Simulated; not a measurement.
# Pt15Na8, r2SCAN: a self-consistent calculation at fixed positions

Program: an electronic-structure code (development build), plane waves with its own PAW datasets. The cell is a crystal's, with a point defect. It was generated, and needn't be a real material.

## Input

Lengths are in Å, energies in eV and positions fractional. Keys for the starting density, mixing and convergence are left out.

```yaml
crystal:
  lattice:
    - [-3.886299, 7.499536, 3.753814]
    - [3.715665, -3.756424, 7.350307]
    - [3.58919, 3.606961, -0.011494]
  atoms:
    - { symbol: Pt, position: [0.222805, 0.379878, 0.868335] }
    - { symbol: Pt, position: [0.256139, 0.878305, 0.358131] }
    - { symbol: Pt, position: [0.746081, 0.116403, 0.628925] }
    - { symbol: Pt, position: [0.759173, 0.614081, 0.113505] }
    - { symbol: Pt, position: [0.995581, 0.733589, 0.249975] }
    - { symbol: Pt, position: [0.488932, 0.489827, 0.006115] }
    - { symbol: Pt, position: [0.495976, 0.017613, 0.537544] }
    - { symbol: Pt, position: [0.251754, 0.374403, 0.357037] }
    - { symbol: Pt, position: [0.254674, 0.87196, 0.872732] }
    - { symbol: Pt, position: [0.75585, 0.134925, 0.106433] }
    - { symbol: Pt, position: [0.767484, 0.629484, 0.586383] }
    - { symbol: Pt, position: [0.253491, 0.631015, 0.112399] }
    - { symbol: Pt, position: [0.260724, 0.123665, 0.640972] }
    - { symbol: Pt, position: [0.751206, 0.883758, 0.368086] }
    - { symbol: Pt, position: [0.763358, 0.371866, 0.886669] }
    - { symbol: Na, position: [0.061388, 0.078806, 0.233755] }
    - { symbol: Na, position: [0.074934, 0.586361, 0.72894] }
    - { symbol: Na, position: [0.57244, 0.837834, 0.973532] }
    - { symbol: Na, position: [0.573089, 0.345096, 0.43747] }
    - { symbol: Na, position: [0.430805, 0.656633, 0.546707] }
    - { symbol: Na, position: [0.440364, 0.159812, 0.020802] }
    - { symbol: Na, position: [0.939166, 0.408395, 0.274556] }
    - { symbol: Na, position: [0.92563, 0.906907, 0.81502] }
kpoints:
  mp_grid: { grid: [2, 2, 4], shift: [0.5, 0.5, 0.0] }
magnetization:
  spin_polarized: false
scf:
  occupations: { method: fermi_dirac, width: 0.0752 }
  lower_state_search: "off"
hamiltonian:
  pseudopotentials: { kind: paw }
  xc: r2scan
basis:
  ecutwfc: 500
```

## Result

- Free energy: -199966.0020 eV per cell, -8694.1740 eV per atom (its zero depends on the PAW datasets)
- Energy extrapolated to zero smearing: -199965.9062 eV per cell
- Valence electrons: 342
- k-points at the start of the run: 8
- Spin: not polarised

Electrons near each atom are the smooth valence density's integral over a sphere (radii in Å: Pt 1.40, Na 1.40). The spheres may overlap, only waves up to 11 Å⁻¹ are summed, and the values aren't ionic charges.

| Atom | Electrons |
|---|---|
| Pt 1 | 17.15 |
| Pt 2 | 17.22 |
| Pt 3 | 17.28 |
| Pt 4 | 17.31 |
| Pt 5 | 17.29 |
| Pt 6 | 17.07 |
| Pt 7 | 17.23 |
| Pt 8 | 17.19 |
| Pt 9 | 17.34 |
| Pt 10 | 17.25 |
| Pt 11 | 17.32 |
| Pt 12 | 17.28 |
| Pt 13 | 17.18 |
| Pt 14 | 17.19 |
| Pt 15 | 17.21 |
| Na 16 | 8.37 |
| Na 17 | 8.48 |
| Na 18 | 8.41 |
| Na 19 | 8.45 |
| Na 20 | 8.41 |
| Na 21 | 8.47 |
| Na 22 | 8.45 |
| Na 23 | 8.41 |

Long-wave Fourier components of the smooth valence density, as its integral over the cell times exp(-iG·r), in electrons:

| h k l | d, Å | Re | Im |
|---|---|---|---|
| 0 1 0 | 8.896 | -1.60 | 13.8 |
| 1 0 0 | 8.727 | -12.2 | -0.26 |
| 1 -1 0 | 6.900 | -9.34 | -16.1 |
| 1 1 0 | 5.723 | -4.62 | 18.9 |
| 1 0 1 | 4.887 | 7.22 | -17.7 |
| 0 0 1 | 4.883 | 7.71 | -14.3 |
| 0 2 0 | 4.448 | 17.2 | -3.08 |
| 1 -1 1 | 4.391 | 2.45 | -2.83 |
| 0 1 1 | 4.366 | -13.4 | 6.60 |
| 2 0 0 | 4.363 | -85.2 | 9.88 |
| 1 -2 0 | 4.298 | -49.9 | -1.68 |
| 2 -1 0 | 4.240 | 3.11 | -9.56 |
| 0 1 -1 | 4.200 | -54.3 | -8.59 |
| 1 1 1 | 4.183 | 53.5 | -6.18 |

This state isn't known to be the ground state.
